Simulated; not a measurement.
# Os2Sb4, PBE: a self-consistent calculation at fixed positions

Program: an electronic-structure code (development build), plane waves with its own PAW datasets. The cell is a known structure type with other elements put in, then strained and with its atoms displaced. It was generated, and needn't be a real material.

## Input

Lengths are in Å, energies in eV and positions fractional. Keys for the starting density, mixing and convergence are left out.

```yaml
crystal:
  lattice:
    - [-0.155413, 5.0397, -0.022428]
    - [0.037769, -2.540544, 4.960686]
    - [4.641981, 2.384732, -0.048846]
  atoms:
    - { symbol: Os, position: [0.042703, 0.027218, 0.014227] }
    - { symbol: Os, position: [0.272191, 0.462076, 0.449785] }
    - { symbol: Sb, position: [0.684839, 0.003423, 0.646689] }
    - { symbol: Sb, position: [0.325297, 0.019023, 0.375844] }
    - { symbol: Sb, position: [0.660081, 0.472256, 0.793554] }
    - { symbol: Sb, position: [0.949189, 0.544031, 0.121646] }
kpoints:
  mp_grid: { grid: [4, 4, 4], shift: [0.5, 0.0, 0.0] }
magnetization:
  spin_polarized: false
scf:
  occupations: { method: fermi_dirac }
  lower_state_search: "off"
hamiltonian:
  pseudopotentials: { kind: paw }
  xc: pbe
basis:
  ecutwfc: 420
```

## Result

- Free energy: -48699.9683 eV per cell, -8116.6614 eV per atom (its zero depends on the PAW datasets)
- Energy extrapolated to zero smearing: -48699.8981 eV per cell
- Valence electrons: 92
- k-points at the start of the run: 32
- Spin: not polarised

Electrons near each atom are the smooth valence density's integral over a sphere (radii in Å: Os 1.40, Sb 1.40). The spheres may overlap, only waves up to 11 Å⁻¹ are summed, and the values aren't ionic charges.

| Atom | Electrons |
|---|---|
| Os 1 | 14.76 |
| Os 2 | 14.82 |
| Sb 3 | 13.32 |
| Sb 4 | 13.36 |
| Sb 5 | 13.36 |
| Sb 6 | 13.32 |

Long-wave Fourier components of the smooth valence density, as its integral over the cell times exp(-iG·r), in electrons:

| h k l | d, Å | Re | Im |
|---|---|---|---|
| 0 1 0 | 4.949 | 0.72 | -5.72 |
| 0 0 1 | 4.713 | -3.21 | -0.77 |
| 1 -1 0 | 4.138 | 2.76 | -6.89 |
| 1 0 0 | 4.136 | 4.87 | -1.76 |
| 1 -1 1 | 3.993 | 1.14 | -10.3 |
| 1 0 1 | 3.947 | -0.36 | 0.46 |
| 0 1 -1 | 3.441 | -4.51 | 2.66 |
| 0 1 1 | 3.385 | -0.71 | 3.41 |
| 1 -2 0 | 2.672 | 1.35 | 7.41 |
| 1 1 0 | 2.671 | -3.74 | -0.96 |
| 1 0 -1 | 2.647 | 35.5 | 19.2 |
| 1 -2 1 | 2.645 | 2.52 | 8.30 |
| 1 -1 -1 | 2.634 | 9.79 | -17.1 |
| 1 1 1 | 2.606 | 5.52 | -1.37 |

This state isn't known to be the ground state.
